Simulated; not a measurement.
# Tl4Pb2Hf2S8, a composed functional: a self-consistent calculation at fixed positions

Program: an electronic-structure code (development build), plane waves with its own PAW datasets. The cell matches entry 4337051 of the Crystallography Open Database, at 0.974 times its volume per atom.

## Input

Lengths are in Å, energies in eV and positions fractional. Keys for the starting density, mixing and convergence are left out.

```yaml
crystal:
  lattice:
    - [0.0, 8.152285, 0.0]
    - [7.665903, -4.076143, 0.0]
    - [2.194274, 0.0, -6.278157]
  atoms:
    - { symbol: Tl, position: [0.62371, 0.49846, 0.76947] }
    - { symbol: Tl, position: [0.12525, 0.50154, 0.73053] }
    - { symbol: Tl, position: [0.37629, 0.50154, 0.23053] }
    - { symbol: Tl, position: [0.87475, 0.49846, 0.26947] }
    - { symbol: Pb, position: [0.62321, 0.0, 0.75] }
    - { symbol: Pb, position: [0.37679, 0.0, 0.25] }
    - { symbol: Hf, position: [0.12089, 0.0, 0.75] }
    - { symbol: Hf, position: [0.87911, 0.0, 0.25] }
    - { symbol: S, position: [0.1977, 0.1916, 0.9972] }
    - { symbol: S, position: [0.0061, 0.8084, 0.5028] }
    - { symbol: S, position: [0.8023, 0.8084, 0.0028] }
    - { symbol: S, position: [0.9939, 0.1916, 0.4972] }
    - { symbol: S, position: [0.4434, 0.2138, 0.5362] }
    - { symbol: S, position: [0.2296, 0.7862, 0.9638] }
    - { symbol: S, position: [0.5566, 0.7862, 0.4638] }
    - { symbol: S, position: [0.7704, 0.2138, 0.0362] }
kpoints:
  mp_grid: { grid: [3, 3, 3], shift: [0.0, 0.0, 0.5] }
magnetization:
  spin_polarized: false
scf:
  occupations: { method: fermi_dirac, width: 0.0523 }
  lower_state_search: "off"
hamiltonian:
  pseudopotentials: { kind: paw }
  xc: { exchange: b88, correlation: pbe }
basis:
  ecutwfc: 420
```

## Result

- Free energy: -108619.8090 eV per cell, -6788.7381 eV per atom (its zero depends on the PAW datasets)
- Energy extrapolated to zero smearing: -108619.8090 eV per cell
- Valence electrons: 180
- k-points at the start of the run: 10
- Spin: not polarised

Electrons near each atom are the smooth valence density's integral over a sphere (radii in Å: Tl 1.40, Pb 1.40, Hf 1.40, S 1.32). The spheres may overlap, only waves up to 11 Å⁻¹ are summed, and the values aren't ionic charges.

| Atom | Electrons |
|---|---|
| Tl 1 | 11.18 |
| Tl 2 | 11.18 |
| Tl 3 | 11.18 |
| Tl 4 | 11.18 |
| Pb 5 | 11.89 |
| Pb 6 | 11.89 |
| Hf 7 | 23.99 |
| Hf 8 | 23.99 |
| S 9 | 5.41 |
| S 10 | 5.41 |
| S 11 | 5.41 |
| S 12 | 5.41 |
| S 13 | 5.35 |
| S 14 | 5.35 |
| S 15 | 5.35 |
| S 16 | 5.35 |

Long-wave Fourier components of the smooth valence density, as its integral over the cell times exp(-iG·r), in electrons:

| h k l | d, Å | Re | Im |
|---|---|---|---|
| 0 1 0 | 7.237 | 38.9 | 0.00 |
| 1 -1 0 | 7.103 | 22.3 | 0.00 |
| 1 0 0 | 7.103 | 22.3 | 0.00 |
| 1 -1 -1 | 5.135 | -18.1 | 0.00 |
| 1 0 1 | 5.135 | 18.1 | 0.00 |
| 1 0 -1 | 4.366 | -17.9 | 0.00 |
| 1 -1 1 | 4.366 | 17.9 | 0.00 |
| 1 1 0 | 4.152 | 16.8 | 0.00 |
| 1 -2 0 | 4.152 | 16.8 | 0.00 |
| 2 -1 0 | 4.076 | -0.57 | 0.00 |
| 1 1 1 | 4.029 | 18.7 | 0.00 |
| 1 -2 -1 | 4.029 | -18.7 | 0.00 |
| 0 2 0 | 3.618 | 66.1 | 0.00 |
| 2 -2 0 | 3.551 | 2.50 | 0.00 |

This state isn't known to be the ground state.
